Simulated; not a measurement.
# NdRh2Ge2, PBE: a self-consistent calculation at fixed positions

Program: an electronic-structure code (development build), plane waves with its own PAW datasets. The cell matches entry 1526433 of the Crystallography Open Database, at 1.044 times its volume per atom.

## Input

Lengths are in Å, energies in eV and positions fractional. Keys for the starting density, mixing and convergence are left out.

```yaml
crystal:
  lattice:
    - [0.0, 4.212977, 0.0]
    - [4.212977, 0.0, 0.0]
    - [2.106488, 2.106488, -5.25633]
  atoms:
    - { symbol: Nd, position: [0.0, 0.0, 0.0] }
    - { symbol: Rh, position: [0.75, 0.25, 0.5] }
    - { symbol: Rh, position: [0.25, 0.75, 0.5] }
    - { symbol: Ge, position: [0.3755, 0.3755, 0.249] }
    - { symbol: Ge, position: [0.6245, 0.6245, 0.751] }
kpoints:
  mp_grid: { grid: [5, 5, 4], shift: [0.5, 0.5, 0.5] }
magnetization:
  spin_polarized: false
scf:
  occupations: { method: fermi_dirac }
  lower_state_search: "off"
hamiltonian:
  pseudopotentials: { kind: paw }
  xc: pbe
basis:
  ecutwfc: 420
```

## Result

- Free energy: -28729.5078 eV per cell, -5745.9016 eV per atom (its zero depends on the PAW datasets)
- Energy extrapolated to zero smearing: -28729.1744 eV per cell
- Valence electrons: 76
- k-points at the start of the run: 30
- Spin: not polarised

Electrons near each atom are the smooth valence density's integral over a sphere (radii in Å: Nd 1.40, Rh 1.40, Ge 1.40). The spheres may overlap, only waves up to 11 Å⁻¹ are summed, and the values aren't ionic charges.

| Atom | Electrons |
|---|---|
| Nd 1 | 11.46 |
| Rh 2 | 16.40 |
| Rh 3 | 16.40 |
| Ge 4 | 13.29 |
| Ge 5 | 13.29 |

Long-wave Fourier components of the smooth valence density, as its integral over the cell times exp(-iG·r), in electrons:

| h k l | d, Å | Re | Im |
|---|---|---|---|
| 0 0 1 | 5.256 | -18.3 | 0.00 |
| 0 1 0 | 3.911 | -7.00 | 0.00 |
| 1 0 0 | 3.911 | -7.00 | 0.00 |
| 0 1 1 | 3.911 | -7.00 | 0.00 |
| 1 0 1 | 3.911 | -7.00 | 0.00 |
| 1 1 1 | 2.979 | 4.34 | 0.00 |
| 1 -1 0 | 2.979 | 4.34 | 0.00 |
| 0 1 -1 | 2.694 | 18.3 | 0.00 |
| 1 0 -1 | 2.694 | 18.3 | 0.00 |
| 0 1 2 | 2.694 | 18.3 | 0.00 |
| 1 0 2 | 2.694 | 18.3 | 0.00 |
| 0 0 2 | 2.628 | 6.30 | 0.00 |
| 1 1 0 | 2.592 | 24.0 | 0.00 |
| 1 1 2 | 2.592 | 24.0 | 0.00 |

This state isn't known to be the ground state.
